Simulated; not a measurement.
# AuMg, PBE0: a self-consistent calculation at fixed positions

Program: an electronic-structure code (development build), plane waves with its own PAW datasets. The cell is strained, with displaced atoms. It was generated, and needn't be a real material.

## Input

Lengths are in Å, energies in eV and positions fractional. Keys for the starting density, mixing and convergence are left out.

```yaml
crystal:
  lattice:
    - [3.164692, 0.021581, 0.061888]
    - [0.021581, 3.288936, 0.043057]
    - [0.061888, 0.043057, 3.294813]
  atoms:
    - { symbol: Au, position: [0.939142, 0.043389, 0.913591] }
    - { symbol: Mg, position: [0.491214, 0.484873, 0.447822] }
kpoints:
  mp_grid: { grid: [4, 3, 3], shift: [0, 0, 0] }
magnetization:
  spin_polarized: false
scf:
  occupations: { method: gaussian, width: 0.0517 }
hamiltonian:
  pseudopotentials: { kind: paw }
  xc: pbe0
basis:
  ecutwfc: 420
```

## Result

The hybrid ran on the mesh above. Its free energy and density were then corrected to a 6×6×6 mesh, by adding the change that a PBE run showed between the two meshes.

- Free energy: -15074.5721 eV per cell, -7537.2861 eV per atom (its zero depends on the PAW datasets)
- Valence electrons: 29
- k-points at the start of the run: 19
- Spin: not polarised

Electrons near each atom are the smooth valence density's integral over a sphere (radii in Å: Au 1.40, Mg 1.40). The spheres may overlap, only waves up to 11 Å⁻¹ are summed, and the values aren't ionic charges.

| Atom | Electrons |
|---|---|
| Au 1 | 17.96 |
| Mg 2 | 9.17 |

Long-wave Fourier components of the smooth valence density, as its integral over the cell times exp(-iG·r), in electrons:

| h k l | d, Å | Re | Im |
|---|---|---|---|
| 0 0 1 | 3.292 | 3.85 | 4.19 |
| 0 1 0 | 3.288 | 4.84 | -4.16 |
| 1 0 0 | 3.163 | 4.12 | 4.21 |
| 0 1 1 | 2.357 | 14.4 | 4.98 |
| 1 0 1 | 2.325 | 11.1 | 9.37 |
| 0 1 -1 | 2.297 | 12.0 | -7.74 |
| 1 1 0 | 2.294 | 14.7 | 1.87 |
| 1 -1 0 | 2.265 | 12.9 | 4.94 |
| 1 0 -1 | 2.239 | 14.2 | -2.99 |
| 1 1 1 | 1.924 | 0.21 | 1.40 |
| 1 -1 1 | 1.874 | -3.03 | 4.25 |
| 1 -1 -1 | 1.858 | 0.98 | 2.66 |
| 1 1 -1 | 1.843 | 0.12 | -1.57 |
| 0 0 2 | 1.646 | 6.18 | 7.27 |

This state isn't known to be the ground state.
